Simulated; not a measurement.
# Rh2Al4, r2SCAN: a self-consistent calculation at fixed positions

Program: an electronic-structure code (development build), plane waves with its own PAW datasets. The cell is a known structure type with other elements put in, then strained and with its atoms displaced. It was generated, and needn't be a real material.

## Input

Lengths are in Å, energies in eV and positions fractional. Keys for the starting density, mixing and convergence are left out.

```yaml
crystal:
  lattice:
    - [-3.024017, 2.875954, 2.51076]
    - [3.059567, -2.969057, 2.659864]
    - [3.252731, 3.197771, -2.618663]
  atoms:
    - { symbol: Rh, position: [0.25393, 0.255313, 0.998899] }
    - { symbol: Rh, position: [0.766404, 0.771726, 0.011495] }
    - { symbol: Al, position: [0.676208, 0.186076, 0.831223] }
    - { symbol: Al, position: [0.16643, 0.327441, 0.510562] }
    - { symbol: Al, position: [0.321979, 0.831475, 0.15892] }
    - { symbol: Al, position: [0.806346, 0.648932, 0.485989] }
kpoints:
  mp_grid: { grid: [5, 5, 4], shift: [0.0, 0.0, 0.5] }
magnetization:
  spin_polarized: false
scf:
  occupations: { method: fermi_dirac }
  lower_state_search: "off"
hamiltonian:
  pseudopotentials: { kind: paw }
  xc: r2scan
basis:
  ecutwfc: 500
```

## Result

- Free energy: -14995.4745 eV per cell, -2499.2458 eV per atom (its zero depends on the PAW datasets)
- Energy extrapolated to zero smearing: -14995.4287 eV per cell
- Valence electrons: 46
- k-points at the start of the run: 50
- Spin: not polarised

Electrons near each atom are the smooth valence density's integral over a sphere (radii in Å: Rh 1.40, Al 1.40). The spheres may overlap, only waves up to 11 Å⁻¹ are summed, and the values aren't ionic charges.

| Atom | Electrons |
|---|---|
| Rh 1 | 16.61 |
| Rh 2 | 16.60 |
| Al 3 | 2.12 |
| Al 4 | 2.03 |
| Al 5 | 2.16 |
| Al 6 | 2.02 |

Long-wave Fourier components of the smooth valence density, as its integral over the cell times exp(-iG·r), in electrons:

| h k l | d, Å | Re | Im |
|---|---|---|---|
| 0 0 1 | 4.538 | 26.3 | -0.90 |
| 1 -1 0 | 4.213 | 25.6 | 0.41 |
| 0 1 0 | 4.026 | 1.10 | -0.27 |
| 0 1 -1 | 4.005 | 0.13 | 0.17 |
| 1 0 -1 | 3.965 | 0.08 | -0.12 |
| 1 0 0 | 3.863 | 0.99 | 0.01 |
| 1 -1 -1 | 3.149 | 21.1 | 1.18 |
| 1 -1 1 | 3.029 | 20.5 | -0.34 |
| 1 1 -1 | 2.584 | -17.9 | 2.22 |
| 1 0 -2 | 2.521 | -0.30 | -0.01 |
| 0 1 1 | 2.514 | 2.03 | -0.18 |
| 0 1 -2 | 2.499 | -0.83 | 0.04 |
| 1 0 1 | 2.443 | 1.21 | -0.15 |
| 1 -2 0 | 2.432 | 0.93 | 0.12 |

This state isn't known to be the ground state.
